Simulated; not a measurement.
# LaSe, PBE: a self-consistent calculation at fixed positions

Program: an electronic-structure code (development build), plane waves with its own PAW datasets. The cell matches entry 9008662 of the Crystallography Open Database, at 0.995 times its volume per atom.

## Input

Lengths are in Å, energies in eV and positions fractional. Keys for the starting density, mixing and convergence are left out.

```yaml
crystal:
  lattice:
    - [0.0, 3.024525, 3.024525]
    - [3.024525, 0.0, 3.024525]
    - [3.024525, 3.024525, 0.0]
  atoms:
    - { symbol: La, position: [0.0, 0.0, 0.0] }
    - { symbol: Se, position: [0.5, 0.5, 0.5] }
kpoints:
  mp_grid: { grid: [5, 5, 5], shift: [0.0, 0.0, 0.0] }
magnetization:
  spin_polarized: false
scf:
  occupations: { method: fermi_dirac }
  lower_state_search: "off"
hamiltonian:
  pseudopotentials: { kind: paw }
  xc: pbe
basis:
  ecutwfc: 420
```

## Result

- Free energy: -11723.1831 eV per cell, -5861.5916 eV per atom (its zero depends on the PAW datasets)
- Energy extrapolated to zero smearing: -11723.1631 eV per cell
- Valence electrons: 27
- k-points at the start of the run: 10
- Spin: not polarised

Electrons near each atom are the smooth valence density's integral over a sphere (radii in Å: La 1.40, Se 1.40). The spheres may overlap, only waves up to 11 Å⁻¹ are summed, and the values aren't ionic charges.

| Atom | Electrons |
|---|---|
| La 1 | 8.24 |
| Se 2 | 15.19 |

Long-wave Fourier components of the smooth valence density, as its integral over the cell times exp(-iG·r), in electrons:

| h k l | d, Å | Re | Im |
|---|---|---|---|
| 0 0 1 | 3.492 | -6.91 | 0.00 |
| 0 1 0 | 3.492 | -6.91 | 0.00 |
| 1 0 0 | 3.492 | -6.91 | 0.00 |
| 1 1 1 | 3.492 | -6.91 | 0.00 |
| 0 1 1 | 3.025 | 15.0 | 0.00 |
| 1 0 1 | 3.025 | 15.0 | 0.00 |
| 1 1 0 | 3.025 | 15.0 | 0.00 |
| 1 2 1 | 2.139 | 10.1 | 0.00 |
| 2 1 1 | 2.139 | 10.1 | 0.00 |
| 0 1 -1 | 2.139 | 10.1 | 0.00 |
| 1 0 -1 | 2.139 | 10.1 | 0.00 |
| 1 1 2 | 2.139 | 10.1 | 0.00 |
| 1 -1 0 | 2.139 | 10.1 | 0.00 |
| 0 1 2 | 1.824 | -6.06 | 0.00 |

This state isn't known to be the ground state.
